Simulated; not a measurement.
# In3Lu3Na3, a composed functional: a self-consistent calculation at fixed positions

Program: an electronic-structure code (development build), plane waves with its own PAW datasets. The cell is a known structure type with other elements put in, at an estimated volume. It was generated, and needn't be a real material.

## Input

Lengths are in Å, energies in eV and positions fractional. Keys for the starting density, mixing and convergence are left out.

```yaml
crystal:
  lattice:
    - [3.93089, 6.808497, 0.0]
    - [-3.93089, 6.808497, 0.0]
    - [0.0, 0.0, 4.658867]
  atoms:
    - { symbol: In, position: [0.4195, 0.5805, 0.0] }
    - { symbol: In, position: [0.5805, 0.0, 0.0] }
    - { symbol: In, position: [0.0, 0.4195, 0.0] }
    - { symbol: Lu, position: [0.0, 0.0, 0.0] }
    - { symbol: Na, position: [0.241, 0.0, 0.5] }
    - { symbol: Na, position: [0.0, 0.759, 0.5] }
    - { symbol: Na, position: [0.759, 0.241, 0.5] }
    - { symbol: Lu, position: [0.6667, 0.6666, 0.5] }
    - { symbol: Lu, position: [0.3333, 0.3334, 0.5] }
kpoints:
  mp_grid: { grid: [3, 3, 4], shift: [0.0, 0.0, 0.0] }
magnetization:
  spin_polarized: false
scf:
  occupations: { method: fermi_dirac, width: 0.1177 }
  lower_state_search: "off"
hamiltonian:
  pseudopotentials: { kind: paw }
  xc:
    exchange: { pbe: { weight: 1.0, kappa: 1.281, mu: 0.1548 } }
    correlation: { pbe: { weight: 1.0, beta: 0.0405 } }
basis:
  ecutwfc: 420
```

## Result

- Free energy: -65117.3361 eV per cell, -7235.2596 eV per atom (its zero depends on the PAW datasets)
- Energy extrapolated to zero smearing: -65117.1759 eV per cell
- Valence electrons: 141
- k-points at the start of the run: 12
- Spin: not polarised

Electrons near each atom are the smooth valence density's integral over a sphere (radii in Å: In 1.40, Lu 1.40, Na 1.40). The spheres may overlap, only waves up to 11 Å⁻¹ are summed, and the values aren't ionic charges.

| Atom | Electrons |
|---|---|
| In 1 | 11.42 |
| In 2 | 11.42 |
| In 3 | 11.42 |
| Lu 4 | 22.80 |
| Na 5 | 8.44 |
| Na 6 | 8.44 |
| Na 7 | 8.44 |
| Lu 8 | 22.73 |
| Lu 9 | 22.73 |

Long-wave Fourier components of the smooth valence density, as its integral over the cell times exp(-iG·r), in electrons:

| h k l | d, Å | Re | Im |
|---|---|---|---|
| 0 1 0 | 6.809 | 0.56 | 0.00 |
| 1 0 0 | 6.809 | 0.59 | 0.00 |
| 1 1 0 | 6.809 | 0.59 | 0.00 |
| 0 0 1 | 4.659 | -13.4 | 0.00 |
| 1 2 0 | 3.931 | 40.8 | 3.11 |
| 1 -1 0 | 3.931 | 40.8 | 3.11 |
| 2 1 0 | 3.931 | 40.8 | -3.11 |
| 0 1 1 | 3.845 | 23.7 | 0.00 |
| 0 1 -1 | 3.845 | 23.7 | 0.00 |
| 1 0 1 | 3.845 | 23.7 | 0.00 |
| 1 0 -1 | 3.845 | 23.7 | 0.00 |
| 1 1 1 | 3.845 | 23.7 | 0.00 |
| 1 1 -1 | 3.845 | 23.7 | 0.00 |
| 0 2 0 | 3.404 | 10.6 | 0.00 |

This state isn't known to be the ground state.
